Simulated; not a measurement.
# FeKP3, HSE06: a self-consistent calculation at fixed positions

Program: an electronic-structure code (development build), plane waves with its own PAW datasets. The cell is a known structure type with other elements put in, then strained and with its atoms displaced. It was generated, and needn't be a real material.

## Input

Lengths are in Å, energies in eV and positions fractional. Keys for the starting density, mixing and convergence are left out.

```yaml
crystal:
  lattice:
    - [4.356426, -0.078386, 0.055952]
    - [-0.078386, 4.522502, 0.058852]
    - [0.055952, 0.058852, 4.617445]
  atoms:
    - { symbol: Fe, position: [0.992048, 0.017422, 0.978894], spin: 4.0 }
    - { symbol: K, position: [0.479286, 0.474165, 0.498491], spin: 0.0 }
    - { symbol: P, position: [0.43155, 0.966988, 0.019069], spin: 0.0 }
    - { symbol: P, position: [0.98166, 0.48914, 0.011071], spin: 0.0 }
    - { symbol: P, position: [0.98287, 0.003244, 0.497494], spin: 0.0 }
kpoints:
  mp_grid: { grid: [4, 4, 4], shift: [0, 0, 0] }
magnetization:
  spin_polarized: true
scf:
  occupations: { method: gaussian, width: 0.0427 }
hamiltonian:
  pseudopotentials: { kind: paw }
  xc: hse06
basis:
  ecutwfc: 420
```

## Result

- Free energy: -8283.3912 eV per cell, -1656.6782 eV per atom (its zero depends on the PAW datasets)
- Energy extrapolated to zero smearing: -8283.3909 eV per cell
- Valence electrons: 40
- k-points at the start of the run: 36
- Spin: collinear
- Total spin moment of the cell: about 3.8 μB

Electrons near each atom are the smooth valence density's integral over a sphere (radii in Å: Fe 1.40, K 1.40, P 1.39). The spheres may overlap, only waves up to 11 Å⁻¹ are summed, and the values aren't ionic charges. The spin moments are the program's own, from other spheres that don't overlap.

| Atom | Electrons | Spin moment, μB |
|---|---|---|
| Fe 1 | 16.55 | 2.61 |
| K 2 | 7.96 | 0.04 |
| P 3 | 4.78 | 0.06 |
| P 4 | 4.47 | 0.13 |
| P 5 | 4.39 | 0.17 |

Long-wave Fourier components of the smooth valence density, as its integral over the cell times exp(-iG·r), in electrons:

| h k l | d, Å | Re | Im |
|---|---|---|---|
| 0 0 1 | 4.615 | 9.92 | 1.10 |
| 0 1 0 | 4.519 | 9.95 | -2.22 |
| 1 0 0 | 4.353 | 10.2 | -0.79 |
| 0 1 1 | 3.272 | 15.2 | 1.39 |
| 1 0 1 | 3.208 | 15.1 | 2.10 |
| 1 -1 0 | 3.193 | 15.1 | 1.39 |
| 0 1 -1 | 3.187 | 14.6 | -1.64 |
| 1 0 -1 | 3.127 | 15.1 | -1.23 |
| 1 1 0 | 3.081 | 15.0 | -0.57 |
| 1 -1 1 | 2.626 | 2.09 | 2.83 |
| 1 -1 -1 | 2.626 | 2.56 | -0.29 |
| 1 1 1 | 2.606 | 2.90 | -1.46 |
| 1 1 -1 | 2.521 | 3.15 | -4.30 |
| 0 0 2 | 2.308 | 15.1 | 2.30 |

This state isn't known to be the ground state.
